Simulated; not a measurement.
# Nb2P2Se2ReF6Rb2, RPBE: a self-consistent calculation at fixed positions

Program: an electronic-structure code (development build), plane waves with its own PAW datasets. The cell is a stack of two films. It was generated, and needn't be a real material.

## Input

Lengths are in Å, energies in eV and positions fractional. Keys for the starting density, mixing and convergence are left out.

```yaml
crystal:
  lattice:
    - [4.075386, -0.00334, -0.03264]
    - [0.867589, -6.334791, 0.023904]
    - [-0.08391, -0.051372, 10.455714]
  atoms:
    - { symbol: Nb, position: [0.572671, 0.126041, 0.232413] }
    - { symbol: Nb, position: [0.777702, 0.710025, 0.14456] }
    - { symbol: P, position: [0.217319, 0.849532, 0.294951] }
    - { symbol: P, position: [0.143923, 0.992453, 0.086144] }
    - { symbol: Se, position: [0.422583, 0.414467, 0.078691] }
    - { symbol: Se, position: [0.929187, 0.428816, 0.30355] }
    - { symbol: Re, position: [0.809736, 0.554895, 0.909287] }
    - { symbol: F, position: [0.039763, 0.05362, 0.542476] }
    - { symbol: F, position: [0.030019, 0.790751, 0.826101] }
    - { symbol: F, position: [0.038631, 0.320011, 0.830068] }
    - { symbol: F, position: [0.592062, 0.291392, 0.452188] }
    - { symbol: F, position: [0.582942, 0.812485, 0.452567] }
    - { symbol: F, position: [0.59505, 0.556627, 0.742908] }
    - { symbol: Rb, position: [0.113048, 0.551614, 0.550579] }
    - { symbol: Rb, position: [0.507239, 0.055347, 0.728298] }
kpoints:
  mp_grid: { grid: [5, 3, 2], shift: [0.5, 0.0, 0.5] }
magnetization:
  spin_polarized: false
scf:
  occupations: { method: cold, width: 0.0244 }
  lower_state_search: "off"
hamiltonian:
  pseudopotentials: { kind: paw }
  xc: rpbe
basis:
  ecutwfc: 420
```

## Result

- Free energy: -43877.2962 eV per cell, -2925.1531 eV per atom (its zero depends on the PAW datasets)
- Energy extrapolated to zero smearing: -43877.2955 eV per cell
- Valence electrons: 143
- k-points at the start of the run: 15
- Spin: not polarised

Electrons near each atom are the smooth valence density's integral over a sphere (radii in Å: Nb 1.40, P 1.39, Se 1.40, Re 1.40, F 0.96, Rb 1.40). The spheres may overlap, only waves up to 11 Å⁻¹ are summed, and the values aren't ionic charges.

| Atom | Electrons |
|---|---|
| Nb 1 | 11.31 |
| Nb 2 | 11.54 |
| P 3 | 4.50 |
| P 4 | 4.57 |
| Se 5 | 15.20 |
| Se 6 | 15.10 |
| Re 7 | 13.81 |
| F 8 | 6.61 |
| F 9 | 6.68 |
| F 10 | 6.76 |
| F 11 | 6.62 |
| F 12 | 6.62 |
| F 13 | 6.74 |
| Rb 14 | 7.53 |
| Rb 15 | 7.50 |

Long-wave Fourier components of the smooth valence density, as its integral over the cell times exp(-iG·r), in electrons:

| h k l | d, Å | Re | Im |
|---|---|---|---|
| 0 0 1 | 10.454 | 9.00 | -15.1 |
| 0 1 0 | 6.334 | -26.4 | -3.00 |
| 0 1 1 | 5.441 | -24.5 | 5.61 |
| 0 1 -1 | 5.394 | -7.81 | 3.29 |
| 0 0 2 | 5.227 | -9.88 | 2.64 |
| 0 1 2 | 4.051 | -3.91 | -6.01 |
| 1 0 0 | 4.037 | 1.18 | 19.0 |
| 0 1 -2 | 4.012 | -4.48 | 12.1 |
| 1 0 -1 | 3.788 | -8.29 | -4.74 |
| 1 0 1 | 3.744 | 3.93 | 10.1 |
| 1 1 0 | 3.637 | -14.9 | -2.83 |
| 0 0 3 | 3.485 | -21.8 | -5.10 |
| 1 1 -1 | 3.446 | -10.3 | -0.96 |
| 1 1 1 | 3.424 | 2.75 | 9.62 |

This state isn't known to be the ground state.
